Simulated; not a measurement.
# Ba2F2Zn2Si2, r2SCAN: a self-consistent calculation at fixed positions

Program: an electronic-structure code (development build), plane waves with its own PAW datasets. The cell is a known structure type with other elements put in, at an estimated volume, with no exact symmetry. It was generated, and needn't be a real material.

## Input

Lengths are in Å, energies in eV and positions fractional. Keys for the starting density, mixing and convergence are left out.

```yaml
crystal:
  lattice:
    - [3.99768395, 0.01611425, -0.05039785]
    - [0.01611425, 3.99528849, -0.00491793]
    - [-0.11104137, -0.01083512, 9.05323442]
  atoms:
    - { symbol: Ba, position: [0.746986, 0.72009, 0.348428] }
    - { symbol: Ba, position: [0.291585, 0.252333, 0.634594] }
    - { symbol: F, position: [0.175802, 0.746146, 0.527032] }
    - { symbol: F, position: [0.752031, 0.257447, 0.507397] }
    - { symbol: Zn, position: [0.283338, 0.710171, 0.991739] }
    - { symbol: Zn, position: [0.706544, 0.244057, 0.020269] }
    - { symbol: Si, position: [0.259449, 0.264852, 0.181433] }
    - { symbol: Si, position: [0.722565, 0.724149, 0.835731] }
kpoints:
  mp_grid: { grid: [5, 5, 2], shift: [0.5, 0.0, 0.0] }
magnetization:
  spin_polarized: false
scf:
  occupations: { method: gaussian, width: 0.0433 }
  lower_state_search: "off"
hamiltonian:
  pseudopotentials: { kind: paw }
  xc: r2scan
basis:
  ecutwfc: 500
```

## Result

- Free energy: -21482.2262 eV per cell, -2685.2783 eV per atom (its zero depends on the PAW datasets)
- Energy extrapolated to zero smearing: -21482.2257 eV per cell
- Valence electrons: 66
- k-points at the start of the run: 26
- Spin: not polarised

Electrons near each atom are the smooth valence density's integral over a sphere (radii in Å: Ba 1.40, F 0.96, Zn 1.40, Si 1.40). The spheres may overlap, only waves up to 11 Å⁻¹ are summed, and the values aren't ionic charges.

| Atom | Electrons |
|---|---|
| Ba 1 | 7.55 |
| Ba 2 | 7.69 |
| F 3 | 6.86 |
| F 4 | 6.86 |
| Zn 5 | 11.50 |
| Zn 6 | 11.49 |
| Si 7 | 3.37 |
| Si 8 | 3.32 |

Long-wave Fourier components of the smooth valence density, as its integral over the cell times exp(-iG·r), in electrons:

| h k l | d, Å | Re | Im |
|---|---|---|---|
| 0 0 1 | 9.051 | 1.72 | -0.13 |
| 0 0 2 | 4.526 | 26.6 | -4.24 |
| 1 0 0 | 3.997 | -3.71 | 0.60 |
| 0 1 0 | 3.995 | -4.05 | -0.47 |
| 1 0 -1 | 3.690 | -13.0 | -0.07 |
| 0 1 -1 | 3.658 | -3.04 | 0.10 |
| 0 1 1 | 3.652 | 0.62 | 0.84 |
| 1 0 1 | 3.623 | -0.13 | -0.74 |
| 1 0 -2 | 3.033 | 5.39 | -0.29 |
| 0 0 3 | 3.017 | 10.0 | 2.99 |
| 0 1 -2 | 2.998 | 8.18 | 0.04 |
| 0 1 2 | 2.992 | -11.7 | -1.65 |
| 1 0 2 | 2.959 | -7.53 | 0.25 |
| 1 1 0 | 2.837 | 18.2 | 5.10 |

This state isn't known to be the ground state.
